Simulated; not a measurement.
# DyCl2, r2SCAN +U with spin-orbit coupling: a self-consistent calculation at fixed positions

Program: an electronic-structure code (development build), plane waves with its own PAW datasets. The cell is a known structure type with other elements put in, at an estimated volume. It was generated, and needn't be a real material.

## Input

Lengths are in Å, energies in eV and positions fractional. Keys for the starting density, mixing and convergence are left out.

```yaml
crystal:
  lattice:
    - [0.0, 3.33185389, 3.33185389]
    - [3.33185389, 0.0, 3.33185389]
    - [3.33185389, 3.33185389, 0.0]
  atoms:
    - { symbol: Dy, position: [0.0, 0.0, 0.0] }
    - { symbol: Cl, position: [0.25, 0.25, 0.25] }
    - { symbol: Cl, position: [0.75, 0.75, 0.75] }
kpoints:
  mp_grid: { grid: [5, 5, 5], shift: [0.0, 0.0, 0.0] }
magnetization:
  noncollinear: true
  spin_orbit: true
scf:
  occupations: { method: fermi_dirac, width: 0.0263 }
hamiltonian:
  pseudopotentials: { kind: paw_fr }
  xc: r2scan
  hubbard:
    projectors: all-electron-ortho-atomic
    sites: [{ species: Dy, l: f, u: 3.36, j: 0.87 }]
basis:
  ecutwfc: 500
```

## Result

- Free energy: -12767.5704 eV per cell, -4255.8568 eV per atom (its zero depends on the PAW datasets)
- Energy extrapolated to zero smearing: -12767.5704 eV per cell
- Valence electrons: 34
- k-points at the start of the run: 63 (the crystal's symmetry wasn't imposed)
- Spin: spinor wavefunctions, with every site's spin moment under 0.01 μB

Electrons near each atom are the smooth valence density's integral over a sphere (radii in Å: Dy 1.40, Cl 1.28). The spheres may overlap, only waves up to 11 Å⁻¹ are summed, and the values aren't ionic charges.

| Atom | Electrons |
|---|---|
| Dy 1 | 17.90 |
| Cl 2 | 6.32 |
| Cl 3 | 6.32 |

Eigenvalues of the Hubbard occupation matrices (spin and orbital together):

- Dy 1 4f: 0.00 0.00 0.01 0.01 0.99 0.99 0.99 0.99 1.00 1.00 1.00 1.00 1.00 1.00

Long-wave Fourier components of the smooth valence density, as the integral over the cell of the density times exp(-iG·r), in electrons:

| h k l | d, Å | Re | Im |
|---|---|---|---|
| 0 0 1 | 3.847 | 14.8 | 0.00 |
| 0 1 0 | 3.847 | 14.8 | 0.00 |
| 1 0 0 | 3.847 | 14.8 | 0.00 |
| 1 1 1 | 3.847 | 14.8 | 0.00 |
| 0 1 1 | 3.332 | 5.54 | 0.00 |
| 1 0 1 | 3.332 | 5.54 | 0.00 |
| 1 1 0 | 3.332 | 5.54 | 0.00 |
| 1 -1 0 | 2.356 | 15.1 | 0.00 |
| 0 1 -1 | 2.356 | 15.1 | 0.00 |
| 1 0 -1 | 2.356 | 15.1 | 0.00 |
| 1 2 1 | 2.356 | 15.1 | 0.00 |
| 2 1 1 | 2.356 | 15.1 | 0.00 |
| 1 1 2 | 2.356 | 15.1 | 0.00 |
| 0 2 1 | 2.009 | 8.88 | 0.00 |

A later search on this cell and these settings reached a state 1739 meV per atom lower, so the state above isn't the ground state. An open f shell has many self-consistent states, and a run often ends in a higher one.
